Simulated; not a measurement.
# NaBiRb2Cl6, PBE: a self-consistent calculation at fixed positions

Program: an electronic-structure code (development build), plane waves with its own PAW datasets. The cell is a known structure type with other elements put in, then strained and with its atoms displaced. It was generated, and needn't be a real material.

## Input

Lengths are in Å, energies in eV and positions fractional. Keys for the starting density, mixing and convergence are left out.

```yaml
crystal:
  lattice:
    - [0.000527, 5.405257, 5.41283]
    - [5.404914, -0.001879, 5.415235]
    - [5.406345, 5.409093, -0.003309]
  atoms:
    - { symbol: Na, position: [0.001838, 0.007644, 0.998634] }
    - { symbol: Bi, position: [0.496587, 0.510778, 0.484156] }
    - { symbol: Rb, position: [0.249278, 0.251445, 0.249948] }
    - { symbol: Rb, position: [0.750733, 0.747979, 0.748901] }
    - { symbol: Cl, position: [0.748575, 0.250269, 0.251696] }
    - { symbol: Cl, position: [0.245105, 0.749583, 0.261462] }
    - { symbol: Cl, position: [0.253639, 0.745023, 0.755283] }
    - { symbol: Cl, position: [0.744183, 0.257049, 0.741303] }
    - { symbol: Cl, position: [0.255772, 0.250747, 0.748807] }
    - { symbol: Cl, position: [0.753328, 0.747139, 0.249884] }
kpoints:
  mp_grid: { grid: [3, 3, 3], shift: [0.0, 0.0, 0.0] }
magnetization:
  spin_polarized: false
scf:
  occupations: { method: cold, width: 0.0143 }
  lower_state_search: "off"
hamiltonian:
  pseudopotentials: { kind: paw }
  xc: pbe
basis:
  ecutwfc: 420
```

## Result

- Free energy: -26910.3417 eV per cell, -2691.0342 eV per atom (its zero depends on the PAW datasets)
- Energy extrapolated to zero smearing: -26910.3417 eV per cell
- Valence electrons: 84
- k-points at the start of the run: 14
- Spin: not polarised

Electrons near each atom are the smooth valence density's integral over a sphere (radii in Å: Na 1.40, Bi 1.40, Rb 1.40, Cl 1.28). The spheres may overlap, only waves up to 11 Å⁻¹ are summed, and the values aren't ionic charges.

| Atom | Electrons |
|---|---|
| Na 1 | 8.30 |
| Bi 2 | 12.60 |
| Rb 3 | 7.42 |
| Rb 4 | 7.42 |
| Cl 5 | 6.22 |
| Cl 6 | 6.24 |
| Cl 7 | 6.21 |
| Cl 8 | 6.21 |
| Cl 9 | 6.22 |
| Cl 10 | 6.22 |

Long-wave Fourier components of the smooth valence density, as its integral over the cell times exp(-iG·r), in electrons:

| h k l | d, Å | Re | Im |
|---|---|---|---|
| 0 0 1 | 6.250 | -4.94 | -1.06 |
| 0 1 0 | 6.248 | -5.04 | 0.40 |
| 1 1 1 | 6.245 | -4.71 | -1.00 |
| 1 0 0 | 6.244 | -4.53 | -0.33 |
| 1 1 0 | 5.416 | 17.7 | -0.54 |
| 1 0 1 | 5.408 | 17.6 | 0.43 |
| 0 1 1 | 5.405 | 17.7 | -0.14 |
| 0 1 -1 | 3.829 | 18.0 | -1.61 |
| 1 0 -1 | 3.826 | 18.1 | -0.39 |
| 1 2 1 | 3.825 | 18.1 | -0.84 |
| 2 1 1 | 3.825 | 18.1 | 0.21 |
| 1 1 2 | 3.824 | 18.1 | 1.51 |
| 1 -1 0 | 3.822 | 18.1 | 0.47 |
| 1 1 -1 | 3.266 | -1.97 | 0.75 |

This state isn't known to be the ground state.
